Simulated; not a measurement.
# Hf4Si4Pd4, PBE: a self-consistent calculation at fixed positions

Program: an electronic-structure code (development build), plane waves with its own PAW datasets. The cell matches entry 1522279 of the Crystallography Open Database, at 0.980 times its volume per atom.

## Input

Lengths are in Å, energies in eV and positions fractional. Keys for the starting density, mixing and convergence are left out.

```yaml
crystal:
  lattice:
    - [6.525639, 0.0, 0.0]
    - [0.0, 3.847843, 0.0]
    - [0.0, 0.0, 7.513921]
  atoms:
    - { symbol: Hf, position: [0.0274, 0.25, 0.1815] }
    - { symbol: Hf, position: [0.4726, 0.75, 0.6815] }
    - { symbol: Hf, position: [0.5274, 0.25, 0.3185] }
    - { symbol: Hf, position: [0.9726, 0.75, 0.8185] }
    - { symbol: Si, position: [0.7645, 0.25, 0.6312] }
    - { symbol: Si, position: [0.7355, 0.75, 0.1312] }
    - { symbol: Si, position: [0.2645, 0.25, 0.8688] }
    - { symbol: Si, position: [0.2355, 0.75, 0.3688] }
    - { symbol: Pd, position: [0.1426, 0.25, 0.559] }
    - { symbol: Pd, position: [0.3574, 0.75, 0.059] }
    - { symbol: Pd, position: [0.6426, 0.25, 0.941] }
    - { symbol: Pd, position: [0.8574, 0.75, 0.441] }
kpoints:
  mp_grid: { grid: [3, 5, 3], shift: [0.5, 0.0, 0.5] }
magnetization:
  spin_polarized: false
scf:
  occupations: { method: fermi_dirac }
  lower_state_search: "off"
hamiltonian:
  pseudopotentials: { kind: paw }
  xc: pbe
basis:
  ecutwfc: 420
```

## Result

- Free energy: -93331.2399 eV per cell, -7777.6033 eV per atom (its zero depends on the PAW datasets)
- Energy extrapolated to zero smearing: -93331.1999 eV per cell
- Valence electrons: 192
- k-points at the start of the run: 12
- Spin: not polarised

Electrons near each atom are the smooth valence density's integral over a sphere (radii in Å: Hf 1.40, Si 1.40, Pd 1.40). The spheres may overlap, only waves up to 11 Å⁻¹ are summed, and the values aren't ionic charges.

| Atom | Electrons |
|---|---|
| Hf 1 | 24.03 |
| Hf 2 | 24.03 |
| Hf 3 | 24.03 |
| Hf 4 | 24.03 |
| Si 5 | 3.89 |
| Si 6 | 3.89 |
| Si 7 | 3.89 |
| Si 8 | 3.89 |
| Pd 9 | 17.66 |
| Pd 10 | 17.66 |
| Pd 11 | 17.66 |
| Pd 12 | 17.66 |

Long-wave Fourier components of the smooth valence density, as its integral over the cell times exp(-iG·r), in electrons:

| h k l | d, Å | Re | Im |
|---|---|---|---|
| 1 0 1 | 4.927 | 0.29 | 0.00 |
| 1 0 -1 | 4.927 | 0.29 | 0.00 |
| 0 0 2 | 3.757 | -12.2 | 0.00 |
| 0 1 1 | 3.425 | -45.4 | 0.00 |
| 0 1 -1 | 3.425 | 45.4 | 0.00 |
| 2 0 0 | 3.263 | 52.7 | 0.00 |
| 1 0 2 | 3.256 | -30.1 | 0.00 |
| 1 0 -2 | 3.256 | 30.1 | 0.00 |
| 1 1 1 | 3.033 | 26.1 | 0.00 |
| 1 1 -1 | 3.033 | 26.1 | 0.00 |
| 1 -1 1 | 3.033 | -26.1 | 0.00 |
| 1 -1 -1 | 3.033 | -26.1 | 0.00 |
| 2 0 1 | 2.993 | -5.42 | 0.00 |
| 2 0 -1 | 2.993 | 5.42 | 0.00 |

This state isn't known to be the ground state.
